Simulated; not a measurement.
# Ca3V2O8, a composed functional: a self-consistent calculation at fixed positions

Program: an electronic-structure code (development build), plane waves with its own PAW datasets. The cell is strained, with displaced atoms. It was generated, and needn't be a real material.

## Input

Lengths are in Å, energies in eV and positions fractional. Keys for the starting density, mixing and convergence are left out.

```yaml
crystal:
  lattice:
    - [4.87661807, 2.74345573, -0.00437522]
    - [4.9034923, -2.79129774, -0.03300353]
    - [3.26504019, -0.049069, -6.57065659]
  atoms:
    - { symbol: Ca, position: [0.98421507, 0.99357554, 0.00440179] }
    - { symbol: Ca, position: [0.79234726, 0.78977408, 0.59899274] }
    - { symbol: Ca, position: [0.19201666, 0.19665062, 0.39415579] }
    - { symbol: V, position: [0.62025237, 0.59180582, 0.21176269], spin: 2.0 }
    - { symbol: V, position: [0.39674733, 0.42715233, 0.7877012], spin: 2.0 }
    - { symbol: O, position: [0.71160665, 0.7365662, 0.31747301] }
    - { symbol: O, position: [0.28641316, 0.29089979, 0.68856038] }
    - { symbol: O, position: [0.69302803, 0.66141649, 0.96891511] }
    - { symbol: O, position: [0.32503828, 0.33835399, 0.03889951] }
    - { symbol: O, position: [0.8001732, 0.23471783, 0.70028974] }
    - { symbol: O, position: [0.76471534, 0.21818351, 0.31034685] }
    - { symbol: O, position: [0.20850558, 0.75963003, 0.30591504] }
    - { symbol: O, position: [0.24655474, 0.77495655, 0.68950924] }
kpoints:
  mp_grid: { grid: [4, 4, 3], shift: [0.0, 0.0, 0.0] }
magnetization:
  spin_polarized: true
scf:
  occupations: { method: cold, width: 0.0154 }
hamiltonian:
  pseudopotentials: { kind: paw }
  xc:
    exchange: { pbe: { weight: 1.0, kappa: 1.038, mu: 0.1515 } }
    correlation: lda
basis:
  ecutwfc: 420
```

## Result

- Free energy: -15872.2372 eV per cell, -1220.9413 eV per atom (its zero depends on the PAW datasets)
- Energy extrapolated to zero smearing: -15872.2372 eV per cell
- Valence electrons: 104
- k-points at the start of the run: 26
- Spin: collinear, with every site's spin moment under 0.01 μB

Electrons near each atom are the smooth valence density's integral over a sphere (radii in Å: Ca 1.40, V 1.40, O 0.95). The spheres may overlap, only waves up to 11 Å⁻¹ are summed, and the values aren't ionic charges.

| Atom | Electrons |
|---|---|
| Ca 1 | 8.33 |
| Ca 2 | 8.37 |
| Ca 3 | 8.39 |
| V 4 | 14.83 |
| V 5 | 15.05 |
| O 6 | 5.79 |
| O 7 | 5.75 |
| O 8 | 5.82 |
| O 9 | 5.78 |
| O 10 | 5.65 |
| O 11 | 5.70 |
| O 12 | 5.62 |
| O 13 | 5.79 |

Long-wave Fourier components of the smooth valence density, as its integral over the cell times exp(-iG·r), in electrons:

| h k l | d, Å | Re | Im |
|---|---|---|---|
| 0 0 1 | 6.558 | -1.04 | -0.65 |
| 1 1 1 | 4.750 | -13.3 | 3.68 |
| 0 1 0 | 4.685 | -11.1 | 1.68 |
| 1 0 0 | 4.667 | -6.92 | 1.90 |
| 1 1 0 | 4.371 | 7.71 | 0.05 |
| 0 1 1 | 4.360 | 3.50 | -2.15 |
| 1 0 1 | 4.300 | 7.50 | -0.26 |
| 1 1 2 | 3.475 | -12.4 | 2.16 |
| 1 0 -1 | 3.445 | -15.3 | 1.80 |
| 0 1 -1 | 3.430 | -14.4 | 1.55 |
| 0 0 2 | 3.279 | -18.6 | -0.14 |
| 0 1 2 | 3.069 | 19.3 | 1.28 |
| 1 1 -1 | 3.059 | 24.1 | -0.27 |
| 1 0 2 | 3.032 | 17.8 | 1.37 |

This state isn't known to be the ground state.
